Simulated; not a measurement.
# Cr5Gd, r2SCAN +U: a self-consistent calculation at fixed positions

Program: an electronic-structure code (development build), plane waves with its own PAW datasets. The cell is a known structure type with other elements put in, at an estimated volume. It was generated, and needn't be a real material.

## Input

Lengths are in Å, energies in eV and positions fractional. Keys for the starting density, mixing and convergence are left out.

```yaml
crystal:
  lattice:
    - [5.11020999, 0.0, 0.0]
    - [-2.55510549, 4.42557327, 0.0]
    - [0.0, 0.0, 4.18549582]
  atoms:
    - { symbol: Cr, position: [0.5, 0.0, 0.5] }
    - { symbol: Cr, position: [0.5, 0.5, 0.5] }
    - { symbol: Cr, position: [0.0, 0.5, 0.5] }
    - { symbol: Gd, position: [0.0, 0.0, 0.0] }
    - { symbol: Cr, position: [0.3333, 0.6667, 0.0] }
    - { symbol: Cr, position: [0.6666, 0.3333, 0.0] }
kpoints:
  mp_grid: { grid: [4, 4, 4], shift: [0.0, 0.0, 0.0] }
magnetization:
  spin_polarized: false
scf:
  occupations: { method: fermi_dirac }
hamiltonian:
  pseudopotentials: { kind: paw }
  xc: r2scan
  hubbard:
    projectors: all-electron-ortho-atomic
    sites:
      - { species: Cr, l: d, u_eff: 2.16 }
      - { species: Gd, l: f, u_eff: 5.74 }
basis:
  ecutwfc: 500
```

## Result

- Free energy: -26232.9978 eV per cell, -4372.1663 eV per atom (its zero depends on the PAW datasets)
- Energy extrapolated to zero smearing: -26232.8908 eV per cell
- Valence electrons: 88
- k-points at the start of the run: 36 (the crystal's symmetry wasn't imposed)
- Spin: not polarised

Electrons near each atom are the smooth valence density's integral over a sphere (radii in Å: Cr 1.40, Gd 1.40). The spheres may overlap, only waves up to 11 Å⁻¹ are summed, and the values aren't ionic charges.

| Atom | Electrons |
|---|---|
| Cr 1 | 13.61 |
| Cr 2 | 13.61 |
| Cr 3 | 13.61 |
| Gd 4 | 16.04 |
| Cr 5 | 13.58 |
| Cr 6 | 13.58 |

Eigenvalues of the Hubbard occupation matrices (for one spin):

- Cr 1 3d: 0.31 0.42 0.58 0.61 0.63
- Cr 2 3d: 0.31 0.42 0.58 0.62 0.63
- Cr 3 3d: 0.31 0.42 0.58 0.62 0.63
- Gd 4 4f: 0.00 0.00 0.00 0.95 0.97 0.97 0.97
- Cr 5 3d: 0.37 0.47 0.47 0.64 0.65
- Cr 6 3d: 0.37 0.47 0.47 0.64 0.65

Long-wave Fourier components of the smooth valence density, as its integral over the cell times exp(-iG·r), in electrons:

| h k l | d, Å | Re | Im |
|---|---|---|---|
| 0 1 0 | 4.426 | -9.25 | 0.00 |
| 1 -1 0 | 4.426 | -9.26 | 0.00 |
| 1 0 0 | 4.426 | -9.26 | 0.00 |
| 0 0 1 | 4.186 | 2.12 | 0.00 |
| 0 1 1 | 3.041 | 10.8 | 0.00 |
| 0 1 -1 | 3.041 | 10.8 | 0.00 |
| 1 -1 1 | 3.041 | 10.8 | 0.00 |
| 1 -1 -1 | 3.041 | 10.8 | 0.00 |
| 1 0 1 | 3.041 | 10.8 | 0.00 |
| 1 0 -1 | 3.041 | 10.8 | 0.00 |
| 1 -2 0 | 2.555 | 17.5 | 0.01 |
| 1 1 0 | 2.555 | 17.5 | 0.01 |
| 2 -1 0 | 2.555 | 17.5 | 0.01 |
| 0 2 0 | 2.213 | 22.3 | 0.00 |

This state isn't known to be the ground state.
